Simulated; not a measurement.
# H8, a composed functional: a self-consistent calculation at fixed positions

Program: an electronic-structure code (development build), plane waves with its own PAW datasets. The cell is strained, with displaced atoms. It was generated, and needn't be a real material.

## Input

Lengths are in Å, energies in eV and positions fractional. Keys for the starting density, mixing and convergence are left out.

```yaml
crystal:
  lattice:
    - [-0.05692, 5.013159, 4.99487]
    - [5.264972, -0.132526, 5.070476]
    - [5.242595, 5.066388, -0.110148]
  atoms:
    - { symbol: H, position: [0.999313, 0.003744, 0.994614] }
    - { symbol: H, position: [0.995129, 0.996055, 0.494918] }
    - { symbol: H, position: [0.000167, 0.500395, 0.990192] }
    - { symbol: H, position: [0.999392, 0.497189, 0.499614] }
    - { symbol: H, position: [0.506239, 0.99364, 0.004659] }
    - { symbol: H, position: [0.505621, 0.990938, 0.497806] }
    - { symbol: H, position: [0.499091, 0.50718, 0.99404] }
    - { symbol: H, position: [0.49407, 0.499561, 0.501705] }
kpoints:
  mp_grid: { grid: [3, 3, 3], shift: [0.0, 0.5, 0.0] }
magnetization:
  spin_polarized: false
scf:
  occupations: { method: fermi_dirac, width: 0.0941 }
  lower_state_search: "off"
hamiltonian:
  pseudopotentials: { kind: paw }
  xc: { exchange: { b88: 0.83, pbe: 0.17 }, correlation: pbesol }
basis:
  ecutwfc: 420
```

## Result

- Free energy: -103.9493 eV per cell, -12.9937 eV per atom (its zero depends on the PAW datasets)
- Energy extrapolated to zero smearing: -103.7298 eV per cell
- Valence electrons: 8
- k-points at the start of the run: 14
- Spin: not polarised

Electrons near each atom are the smooth valence density's integral over a sphere (radii in Å: H 0.66). The spheres may overlap, only waves up to 11 Å⁻¹ are summed, and the values aren't ionic charges.

| Atom | Electrons |
|---|---|
| H 1 | 0.40 |
| H 2 | 0.40 |
| H 3 | 0.40 |
| H 4 | 0.40 |
| H 5 | 0.40 |
| H 6 | 0.40 |
| H 7 | 0.40 |
| H 8 | 0.40 |

Long-wave Fourier components of the smooth valence density, as its integral over the cell times exp(-iG·r), in electrons:

| h k l | d, Å | Re | Im |
|---|---|---|---|
| 0 1 0 | 6.044 | 0.00 | 0.11 |
| 0 0 1 | 6.010 | 0.00 | 0.06 |
| 1 0 0 | 5.922 | 0.00 | 0.06 |
| 1 1 1 | 5.837 | 0.00 | -0.07 |
| 0 1 1 | 5.282 | 0.00 | -0.12 |
| 1 0 1 | 5.103 | 0.00 | 0.05 |
| 1 -1 0 | 3.699 | 0.00 | 0.20 |
| 1 0 -1 | 3.676 | 0.00 | -0.03 |
| 0 1 -1 | 3.670 | 0.00 | 0.10 |
| 1 2 1 | 3.650 | 0.00 | 0.04 |
| 1 1 2 | 3.642 | 0.00 | 0.06 |
| 2 1 1 | 3.538 | 0.00 | -0.09 |
| 0 2 1 | 3.182 | 0.00 | -0.11 |
| 0 1 2 | 3.167 | 0.00 | 0.03 |

This state isn't known to be the ground state.
